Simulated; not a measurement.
# Sr2F2TlCl, a composed functional: a self-consistent calculation at fixed positions

Program: an electronic-structure code (development build), plane waves with its own PAW datasets. The cell is a stack of two films. It was generated, and needn't be a real material.

## Input

Lengths are in Å, energies in eV and positions fractional. Keys for the starting density, mixing and convergence are left out.

```yaml
crystal:
  lattice:
    - [4.030581, 0.007676, -0.000667]
    - [0.010856, 5.693374, 0.00703]
    - [-0.001264, 0.009427, 7.614674]
  atoms:
    - { symbol: Sr, position: [0.819607, 0.996229, 0.142425] }
    - { symbol: Sr, position: [0.362968, 0.470575, 0.419958] }
    - { symbol: F, position: [0.868025, 0.463313, 0.184332] }
    - { symbol: F, position: [0.397673, 0.931322, 0.438235] }
    - { symbol: Tl, position: [0.155692, 0.605894, 0.750993] }
    - { symbol: Cl, position: [0.709134, 0.09758, 0.76693] }
kpoints:
  mp_grid: { grid: [5, 3, 3], shift: [0.5, 0.0, 0.5] }
magnetization:
  spin_polarized: false
scf:
  occupations: { method: fermi_dirac }
  lower_state_search: "off"
hamiltonian:
  pseudopotentials: { kind: paw }
  xc:
    exchange: { pbe: { weight: 1.0, kappa: 1.081, mu: 0.1919 } }
    correlation: { pbe: { weight: 1.0, beta: 0.055 } }
basis:
  ecutwfc: 420
```

## Result

- Free energy: -21177.7735 eV per cell, -3529.6289 eV per atom (its zero depends on the PAW datasets)
- Energy extrapolated to zero smearing: -21177.7218 eV per cell
- Valence electrons: 54
- k-points at the start of the run: 23
- Spin: not polarised

Electrons near each atom are the smooth valence density's integral over a sphere (radii in Å: Sr 1.40, F 0.96, Tl 1.40, Cl 1.28). The spheres may overlap, only waves up to 11 Å⁻¹ are summed, and the values aren't ionic charges.

| Atom | Electrons |
|---|---|
| Sr 1 | 7.94 |
| Sr 2 | 8.03 |
| F 3 | 6.65 |
| F 4 | 6.63 |
| Tl 5 | 11.23 |
| Cl 6 | 6.16 |

Long-wave Fourier components of the smooth valence density, as its integral over the cell times exp(-iG·r), in electrons:

| h k l | d, Å | Re | Im |
|---|---|---|---|
| 0 0 1 | 7.615 | -4.92 | -1.42 |
| 0 1 0 | 5.693 | -3.85 | 3.30 |
| 0 1 1 | 4.565 | -1.22 | -3.97 |
| 0 1 -1 | 4.554 | 6.08 | -0.47 |
| 1 0 0 | 4.031 | 1.48 | -0.96 |
| 0 0 2 | 3.807 | -10.9 | 0.03 |
| 1 0 -1 | 3.563 | 3.44 | 10.8 |
| 1 0 1 | 3.562 | 17.5 | 13.7 |
| 1 1 0 | 3.296 | 1.01 | 10.2 |
| 1 -1 0 | 3.284 | -14.6 | 8.20 |
| 0 1 2 | 3.168 | 5.15 | -0.61 |
| 0 1 -2 | 3.161 | 7.76 | 0.30 |
| 1 1 1 | 3.026 | -10.5 | 4.72 |
| 1 1 -1 | 3.023 | 12.0 | -0.59 |

This state isn't known to be the ground state.
